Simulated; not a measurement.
# Ga2Se4Tl2, revPBE: a self-consistent calculation at fixed positions

Program: an electronic-structure code (development build), plane waves with its own PAW datasets. The cell is a known structure type with other elements put in, at an estimated volume, with no exact symmetry. It was generated, and needn't be a real material.

## Input

Lengths are in Å, energies in eV and positions fractional. Keys for the starting density, mixing and convergence are left out.

```yaml
crystal:
  lattice:
    - [0.10432588, -0.03974271, 6.73840147]
    - [4.27709499, -4.15127444, 3.45764522]
    - [4.04234278, 4.02084811, -3.32955265]
  atoms:
    - { symbol: Ga, position: [0.762552, 0.494124, 0.507892] }
    - { symbol: Ga, position: [0.25624, 0.498831, 0.501479] }
    - { symbol: Se, position: [0.680623, 0.49561, 0.845233] }
    - { symbol: Se, position: [0.172378, 0.155193, 0.502586] }
    - { symbol: Se, position: [0.319119, 0.507314, 0.157711] }
    - { symbol: Se, position: [0.828951, 0.835845, 0.499958] }
    - { symbol: Tl, position: [0.238654, 0.009553, 0.992631] }
    - { symbol: Tl, position: [0.75856, 0.995787, 0.998159] }
kpoints:
  mp_grid: { grid: [4, 3, 3], shift: [0.5, 0.0, 0.0] }
magnetization:
  spin_polarized: false
scf:
  occupations: { method: gaussian, width: 0.1738 }
  lower_state_search: "off"
hamiltonian:
  pseudopotentials: { kind: paw }
  xc: revpbe
basis:
  ecutwfc: 420
```

## Result

- Free energy: -52381.3113 eV per cell, -6547.6639 eV per atom (its zero depends on the PAW datasets)
- Energy extrapolated to zero smearing: -52381.3113 eV per cell
- Valence electrons: 116
- k-points at the start of the run: 18
- Spin: not polarised

Electrons near each atom are the smooth valence density's integral over a sphere (radii in Å: Ga 1.40, Se 1.40, Tl 1.40). The spheres may overlap, only waves up to 11 Å⁻¹ are summed, and the values aren't ionic charges.

| Atom | Electrons |
|---|---|
| Ga 1 | 11.80 |
| Ga 2 | 11.79 |
| Se 3 | 14.93 |
| Se 4 | 14.91 |
| Se 5 | 14.91 |
| Se 6 | 14.92 |
| Tl 7 | 11.14 |
| Tl 8 | 11.14 |

Long-wave Fourier components of the smooth valence density, as its integral over the cell times exp(-iG·r), in electrons:

| h k l | d, Å | Re | Im |
|---|---|---|---|
| 0 1 0 | 5.906 | -14.8 | -0.17 |
| 0 0 1 | 5.723 | -14.3 | 1.35 |
| 1 1 0 | 5.314 | -0.68 | -0.43 |
| 1 1 -1 | 5.215 | -0.47 | 0.43 |
| 1 0 0 | 5.158 | 3.12 | -0.08 |
| 1 0 -1 | 5.157 | 2.04 | 0.07 |
| 0 1 1 | 4.157 | 11.7 | 0.04 |
| 0 1 -1 | 4.064 | 9.56 | -0.27 |
| 2 1 -1 | 3.368 | 12.4 | 2.40 |
| 1 2 0 | 3.322 | -35.0 | -0.99 |
| 1 2 -1 | 3.274 | 33.4 | 1.34 |
| 1 1 1 | 3.242 | 35.1 | -0.24 |
| 1 -1 -1 | 3.231 | -33.8 | 0.29 |
| 1 -1 0 | 3.209 | 32.4 | -0.56 |

This state isn't known to be the ground state.
